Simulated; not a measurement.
# Hf2B2Te2, r2SCAN: a self-consistent calculation at fixed positions

Program: an electronic-structure code (development build), plane waves with its own PAW datasets. The cell is a known structure type with other elements put in, then strained and with its atoms displaced. It was generated, and needn't be a real material.

## Input

Lengths are in Å, energies in eV and positions fractional. Keys for the starting density, mixing and convergence are left out.

```yaml
crystal:
  lattice:
    - [3.588531, -0.012291, -0.007625]
    - [-0.012291, 3.367647, -0.043608]
    - [-0.020216, -0.115615, 9.435497]
  atoms:
    - { symbol: Hf, position: [0.045489, 0.470815, 0.201487] }
    - { symbol: Hf, position: [0.431735, 0.998779, 0.777242] }
    - { symbol: B, position: [0.95644, 0.932165, 0.023776] }
    - { symbol: B, position: [0.615145, 0.420373, 0.009653] }
    - { symbol: Te, position: [0.037978, 0.513684, 0.66255] }
    - { symbol: Te, position: [0.547502, 0.035826, 0.329353] }
kpoints:
  mp_grid: { grid: [5, 5, 2], shift: [0.0, 0.0, 0.5] }
magnetization:
  spin_polarized: false
scf:
  occupations: { method: fermi_dirac }
  lower_state_search: "off"
hamiltonian:
  pseudopotentials: { kind: paw }
  xc: r2scan
basis:
  ecutwfc: 500
```

## Result

- Free energy: -45766.7359 eV per cell, -7627.7893 eV per atom (its zero depends on the PAW datasets)
- Energy extrapolated to zero smearing: -45766.6791 eV per cell
- Valence electrons: 90
- k-points at the start of the run: 25
- Spin: not polarised

Electrons near each atom are the smooth valence density's integral over a sphere (radii in Å: Hf 1.40, B 1.15, Te 1.40). The spheres may overlap, only waves up to 11 Å⁻¹ are summed, and the values aren't ionic charges.

| Atom | Electrons |
|---|---|
| Hf 1 | 24.35 |
| Hf 2 | 24.28 |
| B 3 | 2.55 |
| B 4 | 2.49 |
| Te 5 | 14.65 |
| Te 6 | 14.48 |

Long-wave Fourier components of the smooth valence density, as its integral over the cell times exp(-iG·r), in electrons:

| h k l | d, Å | Re | Im |
|---|---|---|---|
| 0 0 1 | 9.433 | 2.19 | -0.21 |
| 0 0 2 | 4.717 | -46.4 | -6.70 |
| 1 0 0 | 3.588 | 1.59 | -11.3 |
| 0 1 0 | 3.367 | 0.10 | -4.82 |
| 1 0 -1 | 3.359 | -5.26 | 15.1 |
| 1 0 1 | 3.349 | 9.90 | -18.2 |
| 0 1 -1 | 3.196 | 4.21 | -18.1 |
| 0 1 1 | 3.146 | -7.60 | 17.0 |
| 0 0 3 | 3.144 | -0.97 | -4.14 |
| 1 0 -2 | 2.862 | 6.42 | 41.1 |
| 1 0 2 | 2.850 | -2.26 | -18.6 |
| 0 1 -2 | 2.774 | -3.61 | -26.6 |
| 0 1 2 | 2.708 | -2.15 | 31.9 |
| 1 -1 0 | 2.464 | -41.2 | 1.39 |

This state isn't known to be the ground state.
